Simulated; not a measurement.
# TeHf4, PBE: a self-consistent calculation at fixed positions

Program: an electronic-structure code (development build), plane waves with its own PAW datasets. The cell is a crystal's, with a point defect. It was generated, and needn't be a real material.

## Input

Lengths are in Å, energies in eV and positions fractional. Keys for the starting density, mixing and convergence are left out.

```yaml
crystal:
  lattice:
    - [0.037447, -0.176229, 5.815583]
    - [3.63764, -3.551715, 3.042802]
    - [3.718549, 3.67007, -2.99548]
  atoms:
    - { symbol: Te, position: [0.713845, 0.01872, 0.959179] }
    - { symbol: Hf, position: [0.646963, 0.534678, 0.823837] }
    - { symbol: Hf, position: [0.159595, 0.200856, 0.505741] }
    - { symbol: Hf, position: [0.329657, 0.543288, 0.190147] }
    - { symbol: Hf, position: [0.85825, 0.839245, 0.499215] }
kpoints:
  mp_grid: { grid: [4, 4, 4], shift: [0.5, 0.5, 0.0] }
magnetization:
  spin_polarized: false
scf:
  occupations: { method: fermi_dirac }
  lower_state_search: "off"
hamiltonian:
  pseudopotentials: { kind: paw }
  xc: pbe
basis:
  ecutwfc: 420
```

## Result

- Free energy: -69863.6923 eV per cell, -13972.7385 eV per atom (its zero depends on the PAW datasets)
- Energy extrapolated to zero smearing: -69863.5925 eV per cell
- Valence electrons: 120
- k-points at the start of the run: 32
- Spin: not polarised

Electrons near each atom are the smooth valence density's integral over a sphere (radii in Å: Te 1.40, Hf 1.40). The spheres may overlap, only waves up to 11 Å⁻¹ are summed, and the values aren't ionic charges.

| Atom | Electrons |
|---|---|
| Te 1 | 14.26 |
| Hf 2 | 23.65 |
| Hf 3 | 23.69 |
| Hf 4 | 23.64 |
| Hf 5 | 23.64 |

Long-wave Fourier components of the smooth valence density, as its integral over the cell times exp(-iG·r), in electrons:

| h k l | d, Å | Re | Im |
|---|---|---|---|
| 0 0 1 | 5.169 | -13.8 | 3.23 |
| 0 1 0 | 4.999 | -11.6 | 6.88 |
| 1 1 -1 | 4.621 | -0.47 | 11.7 |
| 1 1 0 | 4.589 | 1.86 | 11.9 |
| 1 0 -1 | 4.525 | -2.15 | 16.0 |
| 1 0 0 | 4.347 | -0.95 | 8.56 |
| 0 1 1 | 3.676 | -18.8 | 8.03 |
| 0 1 -1 | 3.516 | -22.7 | 1.21 |
| 2 1 -1 | 2.903 | 57.1 | -9.94 |
| 1 0 -2 | 2.892 | 56.1 | 13.5 |
| 1 1 -2 | 2.874 | -44.5 | 13.3 |
| 1 2 0 | 2.862 | -49.6 | 27.0 |
| 1 1 1 | 2.852 | 45.3 | -2.02 |
| 1 2 -1 | 2.830 | 49.3 | -7.02 |

This state isn't known to be the ground state.
